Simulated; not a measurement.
# In5Ba, r2SCAN: a self-consistent calculation at fixed positions

Program: an electronic-structure code (development build), plane waves with its own PAW datasets. The cell is a known structure type with other elements put in, then strained and with its atoms displaced. It was generated, and needn't be a real material.

## Input

Lengths are in Å, energies in eV and positions fractional. Keys for the starting density, mixing and convergence are left out.

```yaml
crystal:
  lattice:
    - [3.208664, 5.490186, 0.030626]
    - [-3.237613, 5.506899, -0.020152]
    - [0.040309, 0.0048, 5.136498]
  atoms:
    - { symbol: In, position: [0.393956, 0.264639, 0.027183] }
    - { symbol: In, position: [0.692691, 0.691181, 0.000101] }
    - { symbol: Ba, position: [0.980391, 0.008133, 0.003507] }
    - { symbol: In, position: [0.53955, 0.556501, 0.502811] }
    - { symbol: In, position: [0.510431, 0.947816, 0.478007] }
    - { symbol: In, position: [0.961084, 0.533316, 0.465483] }
kpoints:
  mp_grid: { grid: [3, 3, 4], shift: [0.0, 0.0, 0.5] }
magnetization:
  spin_polarized: false
scf:
  occupations: { method: fermi_dirac }
  lower_state_search: "off"
hamiltonian:
  pseudopotentials: { kind: paw }
  xc: r2scan
basis:
  ecutwfc: 500
```

## Result

- Free energy: -34022.7511 eV per cell, -5670.4585 eV per atom (its zero depends on the PAW datasets)
- Energy extrapolated to zero smearing: -34022.7028 eV per cell
- Valence electrons: 75
- k-points at the start of the run: 18
- Spin: not polarised

Electrons near each atom are the smooth valence density's integral over a sphere (radii in Å: In 1.40, Ba 1.40). The spheres may overlap, only waves up to 11 Å⁻¹ are summed, and the values aren't ionic charges.

| Atom | Electrons |
|---|---|
| In 1 | 11.41 |
| In 2 | 11.59 |
| Ba 3 | 7.35 |
| In 4 | 11.63 |
| In 5 | 11.67 |
| In 6 | 11.53 |

Long-wave Fourier components of the smooth valence density, as its integral over the cell times exp(-iG·r), in electrons:

| h k l | d, Å | Re | Im |
|---|---|---|---|
| 0 1 0 | 5.574 | -8.58 | 8.44 |
| 1 0 0 | 5.548 | -16.3 | 10.3 |
| 1 1 0 | 5.498 | -19.5 | -6.89 |
| 0 0 1 | 5.136 | -3.82 | -5.47 |
| 0 1 -1 | 3.801 | 10.1 | -9.12 |
| 1 0 1 | 3.797 | 3.30 | -1.05 |
| 1 1 1 | 3.757 | 4.17 | 13.5 |
| 0 1 1 | 3.753 | 8.44 | -7.86 |
| 1 1 -1 | 3.750 | 2.18 | 5.52 |
| 1 0 -1 | 3.742 | 4.03 | -1.62 |
| 1 -1 0 | 3.223 | 10.6 | -4.83 |
| 1 2 0 | 3.194 | 14.5 | 0.84 |
| 2 1 0 | 3.179 | 13.0 | -0.21 |
| 0 2 0 | 2.787 | 8.02 | -6.91 |

This state isn't known to be the ground state.
